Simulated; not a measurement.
# KHoSe2, PBE: a self-consistent calculation at fixed positions

Program: an electronic-structure code (development build), plane waves with its own PAW datasets. The cell is a crystal's, with a point defect. It was generated, and needn't be a real material.

## Input

Lengths are in Å, energies in eV and positions fractional. Keys for the starting density, mixing and convergence are left out.

```yaml
crystal:
  lattice:
    - [-2.966506, 0.013497, 2.88812]
    - [3.013364, 0.00838, 2.934978]
    - [-0.005117, 5.688638, 0.021877]
  atoms:
    - { symbol: K, position: [0.988022, 0.013479, 0.000642] }
    - { symbol: Ho, position: [0.502482, 0.494299, 0.492933] }
    - { symbol: Se, position: [0.004, 0.971031, 0.505794] }
    - { symbol: Se, position: [0.467672, 0.507846, 0.002762] }
kpoints:
  mp_grid: { grid: [4, 4, 3], shift: [0.5, 0.0, 0.0] }
magnetization:
  spin_polarized: false
scf:
  occupations: { method: fermi_dirac }
  lower_state_search: "off"
hamiltonian:
  pseudopotentials: { kind: paw }
  xc: pbe
basis:
  ecutwfc: 420
```

## Result

- Free energy: -23797.9663 eV per cell, -5949.4916 eV per atom (its zero depends on the PAW datasets)
- Energy extrapolated to zero smearing: -23797.6065 eV per cell
- Valence electrons: 62
- k-points at the start of the run: 24
- Spin: not polarised

Electrons near each atom are the smooth valence density's integral over a sphere (radii in Å: K 1.40, Ho 1.40, Se 1.40). The spheres may overlap, only waves up to 11 Å⁻¹ are summed, and the values aren't ionic charges.

| Atom | Electrons |
|---|---|
| K 1 | 8.04 |
| Ho 2 | 18.86 |
| Se 3 | 15.14 |
| Se 4 | 15.10 |

Long-wave Fourier components of the smooth valence density, as its integral over the cell times exp(-iG·r), in electrons:

| h k l | d, Å | Re | Im |
|---|---|---|---|
| 0 0 1 | 5.689 | -10.5 | -0.57 |
| 0 1 0 | 4.205 | -9.98 | 1.90 |
| 1 0 0 | 4.139 | -9.47 | -2.21 |
| 0 1 1 | 3.388 | -3.27 | -0.27 |
| 0 1 -1 | 3.375 | -3.08 | -2.77 |
| 1 0 1 | 3.357 | -3.14 | -0.61 |
| 1 0 -1 | 3.336 | -3.09 | -3.11 |
| 1 -1 0 | 2.990 | 39.8 | 0.58 |
| 1 1 0 | 2.911 | 39.4 | 3.56 |
| 0 0 2 | 2.844 | 38.8 | -0.03 |
| 1 -1 1 | 2.648 | -7.99 | 5.50 |
| 1 -1 -1 | 2.644 | -8.17 | 6.28 |
| 1 1 1 | 2.600 | -7.84 | -0.70 |
| 1 1 -1 | 2.584 | -7.77 | 0.07 |

This state isn't known to be the ground state.
